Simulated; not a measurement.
# Pt3Mn3Eu3, PBE: a self-consistent calculation at fixed positions

Program: an electronic-structure code (development build), plane waves with its own PAW datasets. The cell is a known structure type with other elements put in, at an estimated volume. It was generated, and needn't be a real material.

## Input

Lengths are in Å, energies in eV and positions fractional. Keys for the starting density, mixing and convergence are left out.

```yaml
crystal:
  lattice:
    - [7.49452683, 0.0, 0.0]
    - [-3.74726391, 6.49045289, 0.0]
    - [0.0, 0.0, 4.11878765]
  atoms:
    - { symbol: Pt, position: [0.3333, 0.6667, 0.5], spin: 0.0 }
    - { symbol: Pt, position: [0.6667, 0.3333, 0.5], spin: 0.0 }
    - { symbol: Mn, position: [0.2414, 0.0, 0.5], spin: 4.5 }
    - { symbol: Mn, position: [0.7586, 0.7586, 0.5], spin: -4.5 }
    - { symbol: Mn, position: [0.0, 0.2414, 0.5], spin: 4.5 }
    - { symbol: Pt, position: [0.0, 0.0, 0.0], spin: 0.0 }
    - { symbol: Eu, position: [0.58663, 0.0, 0.0], spin: -7.0 }
    - { symbol: Eu, position: [0.41337, 0.41337, 0.0], spin: 7.0 }
    - { symbol: Eu, position: [0.0, 0.58663, 0.0], spin: -7.0 }
kpoints:
  mp_grid: { grid: [3, 3, 5], shift: [0.0, 0.0, 0.0] }
magnetization:
  spin_polarized: true
scf:
  occupations: { method: tetrahedron }
hamiltonian:
  pseudopotentials: { kind: paw }
  xc: pbe
basis:
  ecutwfc: 420
```

## Result

- Free energy: -75569.3019 eV per cell, -8396.5891 eV per atom (its zero depends on the PAW datasets)
- Valence electrons: 150
- k-points at the start of the run: 12
- Spin: collinear
- Total spin moment of the cell: about -2.5 μB

Electrons near each atom are the smooth valence density's integral over a sphere (radii in Å: Pt 1.40, Mn 1.40, Eu 1.40). The spheres may overlap, only waves up to 11 Å⁻¹ are summed, and the values aren't ionic charges. The spin moments are the program's own, from other spheres that don't overlap.

| Atom | Electrons | Spin moment, μB |
|---|---|---|
| Pt 1 | 16.97 | 0.05 |
| Pt 2 | 16.97 | 0.05 |
| Mn 3 | 14.01 | 4.00 |
| Mn 4 | 14.00 | -4.02 |
| Mn 5 | 14.01 | 4.00 |
| Pt 6 | 17.00 | 0.10 |
| Eu 7 | 14.82 | -6.63 |
| Eu 8 | 14.82 | 6.61 |
| Eu 9 | 14.82 | -6.63 |

Long-wave Fourier components of the smooth valence density, as its integral over the cell times exp(-iG·r), in electrons:

| h k l | d, Å | Re | Im |
|---|---|---|---|
| 0 1 0 | 6.490 | 4.70 | 0.00 |
| 1 0 0 | 6.490 | 4.70 | 0.00 |
| 1 -1 0 | 6.490 | 4.68 | 0.00 |
| 0 0 1 | 4.119 | -13.4 | 0.00 |
| 1 1 0 | 3.747 | 14.2 | 0.17 |
| 1 -2 0 | 3.747 | 14.2 | 0.18 |
| 2 -1 0 | 3.747 | 14.2 | -0.18 |
| 0 1 1 | 3.478 | 4.47 | 0.01 |
| 0 1 -1 | 3.478 | 4.47 | 0.01 |
| 1 0 1 | 3.478 | 4.47 | 0.01 |
| 1 0 -1 | 3.478 | 4.47 | 0.01 |
| 1 -1 1 | 3.478 | 4.49 | 0.00 |
| 1 -1 -1 | 3.478 | 4.49 | 0.00 |
| 0 2 0 | 3.245 | 9.29 | 0.01 |

A later search on this cell and these settings reached a state 6.1 meV per atom lower, so the state above isn't the ground state.
